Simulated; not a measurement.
# Sb2C6O8, a composed functional: a self-consistent calculation at fixed positions

Program: an electronic-structure code (development build), plane waves with its own PAW datasets. The cell is a known structure type with other elements put in, then strained and with its atoms displaced. It was generated, and needn't be a real material.

## Input

Lengths are in Å, energies in eV and positions fractional. Keys for the starting density, mixing and convergence are left out.

```yaml
crystal:
  lattice:
    - [4.380802, -0.020486, 0.020136]
    - [-1.656577, 6.147898, -0.05262]
    - [-0.596125, -0.581446, 6.901374]
  atoms:
    - { symbol: Sb, position: [0.392445, 0.614557, 0.294817] }
    - { symbol: Sb, position: [0.613344, 0.393385, 0.696471] }
    - { symbol: C, position: [0.036162, 0.941286, 0.276916] }
    - { symbol: C, position: [0.964403, 0.051549, 0.708875] }
    - { symbol: O, position: [0.367022, 0.963331, 0.308811] }
    - { symbol: O, position: [0.684871, 0.068661, 0.711866] }
    - { symbol: C, position: [0.530276, 0.24477, 0.108691] }
    - { symbol: C, position: [0.475418, 0.766179, 0.906926] }
    - { symbol: O, position: [0.844532, 0.747783, 0.289637] }
    - { symbol: O, position: [0.165664, 0.258436, 0.7203] }
    - { symbol: C, position: [0.6024, 0.175574, 0.264438] }
    - { symbol: C, position: [0.430876, 0.845726, 0.725528] }
    - { symbol: O, position: [0.563749, 0.343915, 0.41126] }
    - { symbol: O, position: [0.38803, 0.65378, 0.565565] }
    - { symbol: O, position: [0.887311, 0.102605, 0.277398] }
    - { symbol: O, position: [0.06543, 0.856389, 0.697446] }
kpoints:
  mp_grid: { grid: [4, 3, 3], shift: [0.0, 0.5, 0.5] }
magnetization:
  spin_polarized: false
scf:
  occupations: { method: fermi_dirac }
  lower_state_search: "off"
hamiltonian:
  pseudopotentials: { kind: paw }
  xc:
    exchange: { pbe: { weight: 1.0, kappa: 1.141, mu: 0.2344 } }
    correlation: pbe
basis:
  ecutwfc: 420
```

## Result

- Free energy: -19052.3262 eV per cell, -1190.7704 eV per atom (its zero depends on the PAW datasets)
- Energy extrapolated to zero smearing: -19052.2510 eV per cell
- Valence electrons: 102
- k-points at the start of the run: 19
- Spin: not polarised

Electrons near each atom are the smooth valence density's integral over a sphere (radii in Å: Sb 1.40, C 1.06, O 0.95). The spheres may overlap, only waves up to 11 Å⁻¹ are summed, and the values aren't ionic charges.

| Atom | Electrons |
|---|---|
| Sb 1 | 13.44 |
| Sb 2 | 13.29 |
| C 3 | 5.17 |
| C 4 | 5.32 |
| O 5 | 5.92 |
| O 6 | 6.08 |
| C 7 | 4.21 |
| C 8 | 3.82 |
| O 9 | 6.01 |
| O 10 | 5.93 |
| C 11 | 5.19 |
| C 12 | 4.38 |
| O 13 | 5.88 |
| O 14 | 5.84 |
| O 15 | 6.01 |
| O 16 | 5.76 |

Long-wave Fourier components of the smooth valence density, as its integral over the cell times exp(-iG·r), in electrons:

| h k l | d, Å | Re | Im |
|---|---|---|---|
| 0 0 1 | 6.900 | -22.6 | -1.28 |
| 0 1 0 | 6.114 | 1.98 | 0.32 |
| 0 1 -1 | 4.800 | -4.64 | -0.15 |
| 0 1 1 | 4.381 | 13.7 | -1.81 |
| 1 0 0 | 4.202 | -22.3 | 1.52 |
| 1 -1 0 | 4.009 | 5.47 | 0.50 |
| 1 0 -1 | 3.764 | 7.95 | -1.70 |
| 1 -1 -1 | 3.524 | -7.04 | 1.07 |
| 0 0 2 | 3.450 | -41.8 | -0.75 |
| 1 0 1 | 3.436 | 2.39 | 3.60 |
| 1 -1 1 | 3.411 | 1.24 | 1.22 |
| 0 1 -2 | 3.130 | -1.69 | 0.93 |
| 1 1 0 | 3.093 | 29.2 | 3.84 |
| 0 2 0 | 3.057 | -5.85 | -0.43 |

This state isn't known to be the ground state.
